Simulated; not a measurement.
# PrS6Yb2, LDA: a self-consistent calculation at fixed positions

Program: an electronic-structure code (development build), plane waves with its own PAW datasets. The cell is a crystal's, with a point defect. It was generated, and needn't be a real material.

## Input

Lengths are in Å, energies in eV and positions fractional. Keys for the starting density, mixing and convergence are left out.

```yaml
crystal:
  lattice:
    - [3.864578, 0.013809, -0.01483]
    - [1.909843, -6.193632, -0.028753]
    - [0.036447, -0.032263, -9.446495]
  atoms:
    - { symbol: Pr, position: [0.657198, 0.513571, 0.734572] }
    - { symbol: S, position: [0.347126, 0.290211, 0.966691] }
    - { symbol: S, position: [0.694409, 0.681044, 0.42298] }
    - { symbol: S, position: [0.596363, 0.729736, 0.061952] }
    - { symbol: S, position: [0.492927, 0.269116, 0.577851] }
    - { symbol: Yb, position: [0.031481, 0.9651, 0.040335] }
    - { symbol: Yb, position: [0.019923, 0.997642, 0.498102] }
    - { symbol: S, position: [0.042211, 0.832569, 0.745759] }
    - { symbol: S, position: [0.952377, 0.119149, 0.259772] }
kpoints:
  mp_grid: { grid: [5, 3, 2], shift: [0.5, 0.0, 0.0] }
magnetization:
  spin_polarized: false
scf:
  occupations: { method: gaussian, width: 0.0292 }
  lower_state_search: "off"
hamiltonian:
  pseudopotentials: { kind: paw }
  xc: lda
total_charge: 2
basis:
  ecutwfc: 420
```

## Result

- Free energy: -39110.5892 eV per cell, -4345.6210 eV per atom (its zero depends on the PAW datasets)
- Energy extrapolated to zero smearing: -39110.5839 eV per cell
- Valence electrons: 95
- k-points at the start of the run: 16
- Spin: not polarised

Electrons near each atom are the smooth valence density's integral over a sphere (radii in Å: Pr 1.40, S 1.32, Yb 1.40). The spheres may overlap, only waves up to 11 Å⁻¹ are summed, and the values aren't ionic charges.

| Atom | Electrons |
|---|---|
| Pr 1 | 10.34 |
| S 2 | 4.88 |
| S 3 | 4.84 |
| S 4 | 5.15 |
| S 5 | 5.33 |
| Yb 6 | 22.31 |
| Yb 7 | 22.18 |
| S 8 | 5.20 |
| S 9 | 5.20 |

Long-wave Fourier components of the smooth valence density, as its integral over the cell times exp(-iG·r), in electrons:

| h k l | d, Å | Re | Im |
|---|---|---|---|
| 0 0 1 | 9.446 | -1.59 | 4.60 |
| 0 1 0 | 6.200 | 33.7 | 6.52 |
| 0 1 1 | 5.200 | -0.01 | -10.6 |
| 0 1 -1 | 5.167 | 0.15 | 19.1 |
| 0 0 2 | 4.723 | 31.9 | -12.0 |
| 0 1 2 | 3.770 | 35.5 | -5.82 |
| 0 1 -2 | 3.745 | 33.7 | 9.25 |
| 1 0 0 | 3.697 | 29.1 | 2.30 |
| 1 1 0 | 3.682 | 39.3 | -6.11 |
| 1 0 1 | 3.449 | -3.11 | -13.8 |
| 1 1 1 | 3.442 | -4.60 | 0.91 |
| 1 0 -1 | 3.437 | 0.93 | 3.48 |
| 1 1 -1 | 3.420 | -0.78 | 2.50 |
| 0 0 3 | 3.149 | 0.62 | -18.7 |

This state isn't known to be the ground state.
